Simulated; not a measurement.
# Ba2In2F8, LDA: a self-consistent calculation at fixed positions

Program: an electronic-structure code (development build), plane waves with its own PAW datasets. The cell is a known structure type with other elements put in, then strained and with its atoms displaced. It was generated, and needn't be a real material.

## Input

Lengths are in Å, energies in eV and positions fractional. Keys for the starting density, mixing and convergence are left out.

```yaml
crystal:
  lattice:
    - [4.230159, 0.031971, 0.063471]
    - [2.058951, -7.542198, 0.001424]
    - [-0.089552, -0.02436, -5.899694]
  atoms:
    - { symbol: Ba, position: [0.850011, 0.293606, 0.457477] }
    - { symbol: Ba, position: [0.156752, 0.700477, 0.97115] }
    - { symbol: In, position: [0.420641, 0.177077, 0.99267] }
    - { symbol: In, position: [0.586293, 0.823339, 0.496668] }
    - { symbol: F, position: [0.323116, 0.388614, 0.196454] }
    - { symbol: F, position: [0.688929, 0.61362, 0.700307] }
    - { symbol: F, position: [0.333228, 0.330638, 0.75291] }
    - { symbol: F, position: [0.656266, 0.664434, 0.238656] }
    - { symbol: F, position: [0.477006, 0.055064, 0.317687] }
    - { symbol: F, position: [0.525155, 0.942479, 0.805859] }
    - { symbol: F, position: [0.916366, 0.15668, 0.013791] }
    - { symbol: F, position: [0.070742, 0.842033, 0.509036] }
kpoints:
  mp_grid: { grid: [5, 3, 3], shift: [0.5, 0.0, 0.5] }
magnetization:
  spin_polarized: false
scf:
  occupations: { method: gaussian, width: 0.0918 }
  lower_state_search: "off"
hamiltonian:
  pseudopotentials: { kind: paw }
  xc: lda
basis:
  ecutwfc: 420
```

## Result

- Free energy: -28833.3290 eV per cell, -2402.7774 eV per atom (its zero depends on the PAW datasets)
- Energy extrapolated to zero smearing: -28833.3226 eV per cell
- Valence electrons: 102
- k-points at the start of the run: 23
- Spin: not polarised

Electrons near each atom are the smooth valence density's integral over a sphere (radii in Å: Ba 1.40, In 1.40, F 0.96). The spheres may overlap, only waves up to 11 Å⁻¹ are summed, and the values aren't ionic charges.

| Atom | Electrons |
|---|---|
| Ba 1 | 7.32 |
| Ba 2 | 7.32 |
| In 3 | 12.30 |
| In 4 | 12.17 |
| F 5 | 6.74 |
| F 6 | 6.73 |
| F 7 | 6.79 |
| F 8 | 6.75 |
| F 9 | 6.74 |
| F 10 | 6.74 |
| F 11 | 6.71 |
| F 12 | 6.71 |

Long-wave Fourier components of the smooth valence density, as its integral over the cell times exp(-iG·r), in electrons:

| h k l | d, Å | Re | Im |
|---|---|---|---|
| 0 1 0 | 7.557 | 8.79 | 0.01 |
| 0 0 1 | 5.898 | 0.43 | -0.28 |
| 0 1 1 | 4.667 | -4.71 | -17.5 |
| 0 1 -1 | 4.632 | 2.58 | -18.3 |
| 1 0 0 | 4.088 | -23.0 | 0.71 |
| 1 1 0 | 4.056 | -19.4 | 0.66 |
| 0 2 0 | 3.779 | -18.5 | -0.41 |
| 1 0 -1 | 3.410 | -0.95 | -12.1 |
| 1 1 -1 | 3.385 | 0.43 | 14.1 |
| 1 0 1 | 3.312 | -0.23 | -11.6 |
| 1 1 1 | 3.301 | 1.17 | 10.3 |
| 1 -1 0 | 3.263 | 6.32 | 0.34 |
| 1 2 0 | 3.216 | 6.95 | 0.04 |
| 0 2 1 | 3.193 | -5.72 | -21.2 |

This state isn't known to be the ground state.
